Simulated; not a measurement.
# Li2Gd2S4, PBE: a self-consistent calculation at fixed positions

Program: an electronic-structure code (development build), plane waves with its own PAW datasets. The cell is a known structure type with other elements put in, at an estimated volume. It was generated, and needn't be a real material.

## Input

Lengths are in Å, energies in eV and positions fractional. Keys for the starting density, mixing and convergence are left out.

```yaml
crystal:
  lattice:
    - [0.0, 6.80677709, 0.0]
    - [-3.92989731, 4.53784835, 6.48749316]
    - [0.0, 4.53784835, 6.48749316]
  atoms:
    - { symbol: Li, position: [0.0, 0.0, 0.0] }
    - { symbol: Li, position: [0.5, 0.5, 0.5] }
    - { symbol: Gd, position: [0.0, 0.0, 0.5], spin: 7.0 }
    - { symbol: Gd, position: [0.5, 0.5, 0.0], spin: -7.0 }
    - { symbol: S, position: [0.01336, 0.5, 0.22996] }
    - { symbol: S, position: [0.51336, 0.0, 0.72996] }
    - { symbol: S, position: [0.48664, 0.0, 0.27004] }
    - { symbol: S, position: [0.98664, 0.5, 0.77004] }
kpoints:
  mp_grid: { grid: [3, 5, 5], shift: [0.5, 0.0, 0.5] }
magnetization:
  spin_polarized: true
scf:
  occupations: { method: gaussian, width: 0.0269 }
hamiltonian:
  pseudopotentials: { kind: paw }
  xc: pbe
basis:
  ecutwfc: 420
```

## Result

- Free energy: -22696.6293 eV per cell, -2837.0787 eV per atom (its zero depends on the PAW datasets)
- Energy extrapolated to zero smearing: -22696.6293 eV per cell
- Valence electrons: 66
- k-points at the start of the run: 24
- Spin: collinear
- Total spin moment of the cell: about 0.0 μB

Electrons near each atom are the smooth valence density's integral over a sphere (radii in Å: Li 1.40, Gd 1.40, S 1.32). The spheres may overlap, only waves up to 11 Å⁻¹ are summed, and the values aren't ionic charges. The spin moments are the program's own, from other spheres that don't overlap.

| Atom | Electrons | Spin moment, μB |
|---|---|---|
| Li 1 | 2.37 | 0.00 |
| Li 2 | 2.37 | 0.00 |
| Gd 3 | 15.77 | 6.87 |
| Gd 4 | 15.77 | -6.87 |
| S 5 | 5.42 | 0.00 |
| S 6 | 5.42 | 0.00 |
| S 7 | 5.42 | 0.00 |
| S 8 | 5.42 | 0.00 |

Long-wave Fourier components of the smooth valence density, as its integral over the cell times exp(-iG·r), in electrons:

| h k l | d, Å | Re | Im |
|---|---|---|---|
| 0 1 1 | 6.487 | -28.6 | 0.00 |
| 1 0 1 | 3.353 | -18.3 | 0.00 |
| 1 2 1 | 3.353 | -18.3 | 0.00 |
| 2 1 1 | 3.353 | -18.3 | 0.00 |
| 0 2 2 | 3.244 | 14.2 | 0.00 |
| 1 1 0 | 3.213 | 13.7 | 0.00 |
| 1 -1 0 | 3.213 | 13.7 | 0.00 |
| 2 2 2 | 3.213 | 13.7 | 0.00 |
| 1 1 2 | 2.789 | 32.2 | 0.00 |
| 1 3 2 | 2.789 | 32.2 | 0.00 |
| 2 0 0 | 2.789 | 32.2 | 0.00 |
| 1 0 -1 | 2.562 | -12.9 | 0.00 |
| 1 -2 -1 | 2.562 | -12.9 | 0.00 |
| 2 3 3 | 2.562 | -12.9 | 0.00 |

This state isn't known to be the ground state.
